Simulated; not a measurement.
# Te6Zr2Ge2, PBE: a self-consistent calculation at fixed positions

Program: an electronic-structure code (development build), plane waves with its own PAW datasets. The cell is a known structure type with other elements put in, then strained and with its atoms displaced. It was generated, and needn't be a real material.

## Input

Lengths are in Å, energies in eV and positions fractional. Keys for the starting density, mixing and convergence are left out.

```yaml
crystal:
  lattice:
    - [6.91474, 0.034797, 0.038646]
    - [-3.427235, 5.968063, -0.03426]
    - [-3.408647, 1.960493, 6.890635]
  atoms:
    - { symbol: Te, position: [0.886816, 0.697451, 0.765864] }
    - { symbol: Te, position: [0.286932, 0.448937, 0.754983] }
    - { symbol: Te, position: [0.582349, 0.07929, 0.803813] }
    - { symbol: Te, position: [0.092405, 0.293227, 0.218024] }
    - { symbol: Te, position: [0.75658, 0.585354, 0.226437] }
    - { symbol: Te, position: [0.427673, 0.925939, 0.257064] }
    - { symbol: Zr, position: [0.351912, 0.708549, 0.977181] }
    - { symbol: Zr, position: [0.689482, 0.335085, 0.024579] }
    - { symbol: Ge, position: [0.106452, 0.963415, 0.187191] }
    - { symbol: Ge, position: [0.984608, 0.096211, 0.79147] }
kpoints:
  mp_grid: { grid: [3, 3, 3], shift: [0.5, 0.0, 0.5] }
magnetization:
  spin_polarized: false
scf:
  occupations: { method: fermi_dirac }
  lower_state_search: "off"
hamiltonian:
  pseudopotentials: { kind: paw }
  xc: pbe
basis:
  ecutwfc: 420
```

## Result

- Free energy: -58836.4917 eV per cell, -5883.6492 eV per atom (its zero depends on the PAW datasets)
- Energy extrapolated to zero smearing: -58836.4151 eV per cell
- Valence electrons: 148
- k-points at the start of the run: 14
- Spin: not polarised

Electrons near each atom are the smooth valence density's integral over a sphere (radii in Å: Te 1.40, Zr 1.40, Ge 1.40). The spheres may overlap, only waves up to 11 Å⁻¹ are summed, and the values aren't ionic charges.

| Atom | Electrons |
|---|---|
| Te 1 | 14.29 |
| Te 2 | 14.36 |
| Te 3 | 14.44 |
| Te 4 | 14.34 |
| Te 5 | 14.31 |
| Te 6 | 14.47 |
| Zr 7 | 10.30 |
| Zr 8 | 10.42 |
| Ge 9 | 13.45 |
| Ge 10 | 13.10 |

Long-wave Fourier components of the smooth valence density, as its integral over the cell times exp(-iG·r), in electrons:

| h k l | d, Å | Re | Im |
|---|---|---|---|
| 0 0 1 | 6.915 | 39.3 | 0.03 |
| 1 0 0 | 5.787 | 7.80 | -2.67 |
| 0 1 0 | 5.758 | 6.31 | -1.16 |
| 1 -1 -1 | 5.711 | 9.43 | -6.25 |
| 1 -1 0 | 5.196 | 1.24 | -1.40 |
| 1 0 -1 | 5.186 | 5.26 | 2.72 |
| 0 1 1 | 5.173 | 4.78 | -6.24 |
| 1 0 1 | 3.941 | -8.07 | 0.97 |
| 0 1 -1 | 3.929 | -3.50 | 1.05 |
| 1 -1 -2 | 3.889 | -8.64 | 10.3 |
| 1 1 0 | 3.471 | -4.02 | -12.5 |
| 0 0 2 | 3.457 | -62.0 | 0.77 |
| 2 -1 -1 | 3.457 | 6.22 | -9.78 |
| 1 -2 -1 | 3.441 | 4.47 | 0.04 |

This state isn't known to be the ground state.
